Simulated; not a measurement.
# Eu2Ir2In8, RPBE +U: a self-consistent calculation at fixed positions

Program: an electronic-structure code (development build), plane waves with its own PAW datasets. The cell is strained, with displaced atoms. It was generated, and needn't be a real material.

## Input

Lengths are in Å, energies in eV and positions fractional. Keys for the starting density, mixing and convergence are left out.

```yaml
crystal:
  lattice:
    - [4.511729, -0.00899, -0.004131]
    - [2.272673, -8.416721, -0.006134]
    - [0.006616, -0.003485, -7.204657]
  atoms:
    - { symbol: Eu, position: [0.37062, 0.250505, 0.750099] }
    - { symbol: Eu, position: [0.620723, 0.75092, 0.243176] }
    - { symbol: Ir, position: [0.73035, 0.554828, 0.746291] }
    - { symbol: Ir, position: [0.275611, 0.435323, 0.246891] }
    - { symbol: In, position: [0.183232, 0.625859, 0.954145] }
    - { symbol: In, position: [0.819987, 0.374958, 0.456222] }
    - { symbol: In, position: [0.812855, 0.372245, 0.045417] }
    - { symbol: In, position: [0.186325, 0.626619, 0.538781] }
    - { symbol: In, position: [0.57547, 0.864915, 0.745572] }
    - { symbol: In, position: [0.447644, 0.126269, 0.243791] }
    - { symbol: In, position: [0.999644, 0.99916, 0.009906] }
    - { symbol: In, position: [0.995268, 0.002922, 0.499684] }
kpoints:
  mp_grid: { grid: [4, 2, 3], shift: [0.0, 0.0, 0.5] }
magnetization:
  spin_polarized: false
scf:
  occupations: { method: fermi_dirac }
hamiltonian:
  pseudopotentials: { kind: paw }
  xc: rpbe
  hubbard:
    projectors: all-electron-ortho-atomic
    sites: [{ species: Eu, l: f, u_eff: 4.17 }]
basis:
  ecutwfc: 420
```

## Result

- Free energy: -86289.8620 eV per cell, -7190.8218 eV per atom (its zero depends on the PAW datasets)
- Energy extrapolated to zero smearing: -86289.7199 eV per cell
- Valence electrons: 172
- k-points at the start of the run: 14
- Spin: not polarised

Electrons near each atom are the smooth valence density's integral over a sphere (radii in Å: Eu 1.40, Ir 1.40, In 1.40). The spheres may overlap, only waves up to 11 Å⁻¹ are summed, and the values aren't ionic charges.

| Atom | Electrons |
|---|---|
| Eu 1 | 14.65 |
| Eu 2 | 14.67 |
| Ir 3 | 16.12 |
| Ir 4 | 16.11 |
| In 5 | 11.64 |
| In 6 | 11.68 |
| In 7 | 11.66 |
| In 8 | 11.64 |
| In 9 | 11.54 |
| In 10 | 11.58 |
| In 11 | 11.46 |
| In 12 | 11.45 |

Eigenvalues of the Hubbard occupation matrices (for one spin):

- Eu 1 4f: 0.01 0.01 0.01 0.16 1.00 1.00 1.00
- Eu 2 4f: 0.01 0.01 0.01 0.16 1.00 1.00 1.00

Long-wave Fourier components of the smooth valence density, as its integral over the cell times exp(-iG·r), in electrons:

| h k l | d, Å | Re | Im |
|---|---|---|---|
| 0 1 0 | 8.412 | -22.8 | -0.64 |
| 0 0 1 | 7.205 | 0.54 | -1.06 |
| 0 1 1 | 5.475 | -6.62 | -1.51 |
| 0 1 -1 | 5.469 | 7.30 | 1.24 |
| 1 1 0 | 4.362 | -7.48 | 0.47 |
| 1 0 0 | 4.353 | -3.97 | 1.14 |
| 0 2 0 | 4.206 | 11.7 | 1.07 |
| 1 1 1 | 3.735 | 5.62 | -0.48 |
| 1 0 1 | 3.728 | -6.71 | 0.33 |
| 1 1 -1 | 3.728 | -5.98 | 1.61 |
| 1 0 -1 | 3.724 | 5.25 | -1.04 |
| 0 2 1 | 3.634 | 7.38 | -0.26 |
| 0 2 -1 | 3.631 | -8.83 | 0.77 |
| 0 0 2 | 3.602 | -15.7 | -3.65 |

This state isn't known to be the ground state.
